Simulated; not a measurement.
# Pd2F4, PBEsol +U: a self-consistent calculation at fixed positions

Program: an electronic-structure code (development build), plane waves with its own PAW datasets. The cell is a known structure type with other elements put in, at an estimated volume. It was generated, and needn't be a real material.

## Input

Lengths are in Å, energies in eV and positions fractional. Keys for the starting density, mixing and convergence are left out.

```yaml
crystal:
  lattice:
    - [5.0621674, 0.0, 0.0]
    - [0.0, 5.0621674, 0.0]
    - [0.0, 0.0, 3.32762423]
  atoms:
    - { symbol: Pd, position: [0.0, 0.0, 0.0], spin: 2.0 }
    - { symbol: Pd, position: [0.5, 0.5, 0.5], spin: 2.0 }
    - { symbol: F, position: [0.304, 0.304, 0.0] }
    - { symbol: F, position: [0.696, 0.696, 0.0] }
    - { symbol: F, position: [0.804, 0.196, 0.5] }
    - { symbol: F, position: [0.196, 0.804, 0.5] }
kpoints:
  mp_grid: { grid: [4, 4, 5], shift: [0.5, 0.5, 0.0] }
magnetization:
  spin_polarized: true
scf:
  occupations: { method: fermi_dirac, width: 0.0704 }
hamiltonian:
  pseudopotentials: { kind: paw }
  xc: pbesol
  hubbard:
    projectors: all-electron-ortho-atomic
    sites: [{ species: Pd, l: d, u_eff: 1.05 }]
basis:
  ecutwfc: 420
```

## Result

- Free energy: -17009.4398 eV per cell, -2834.9066 eV per atom (its zero depends on the PAW datasets)
- Energy extrapolated to zero smearing: -17009.4394 eV per cell
- Valence electrons: 64
- k-points at the start of the run: 40 (the crystal's symmetry wasn't imposed)
- Spin: collinear
- Total spin moment of the cell: about 0.0 μB

Electrons near each atom are the smooth valence density's integral over a sphere (radii in Å: Pd 1.40, F 0.96). The spheres may overlap, only waves up to 11 Å⁻¹ are summed, and the values aren't ionic charges. The spin moments are the program's own, from other spheres that don't overlap.

| Atom | Electrons | Spin moment, μB |
|---|---|---|
| Pd 1 | 16.95 | -1.20 |
| Pd 2 | 16.95 | 1.20 |
| F 3 | 6.65 | 0.08 |
| F 4 | 6.65 | 0.08 |
| F 5 | 6.65 | -0.08 |
| F 6 | 6.65 | -0.08 |

Long-wave Fourier components of the smooth valence density, as its integral over the cell times exp(-iG·r), in electrons:

| h k l | d, Å | Re | Im |
|---|---|---|---|
| 1 1 0 | 3.579 | 28.3 | 0.00 |
| 1 -1 0 | 3.579 | 28.3 | 0.00 |
| 0 1 1 | 2.781 | 14.8 | 0.00 |
| 0 1 -1 | 2.781 | 14.8 | 0.00 |
| 1 0 1 | 2.781 | 14.8 | 0.00 |
| 1 0 -1 | 2.781 | 14.8 | 0.00 |
| 0 2 0 | 2.531 | 4.73 | 0.00 |
| 2 0 0 | 2.531 | 4.73 | 0.00 |
| 1 1 1 | 2.437 | -16.9 | 0.00 |
| 1 1 -1 | 2.437 | -16.9 | 0.00 |
| 1 -1 1 | 2.437 | 16.9 | 0.00 |
| 1 -1 -1 | 2.437 | 16.9 | 0.00 |
| 1 2 0 | 2.264 | 10.6 | 0.00 |
| 1 -2 0 | 2.264 | -10.6 | 0.00 |

This state isn't known to be the ground state.
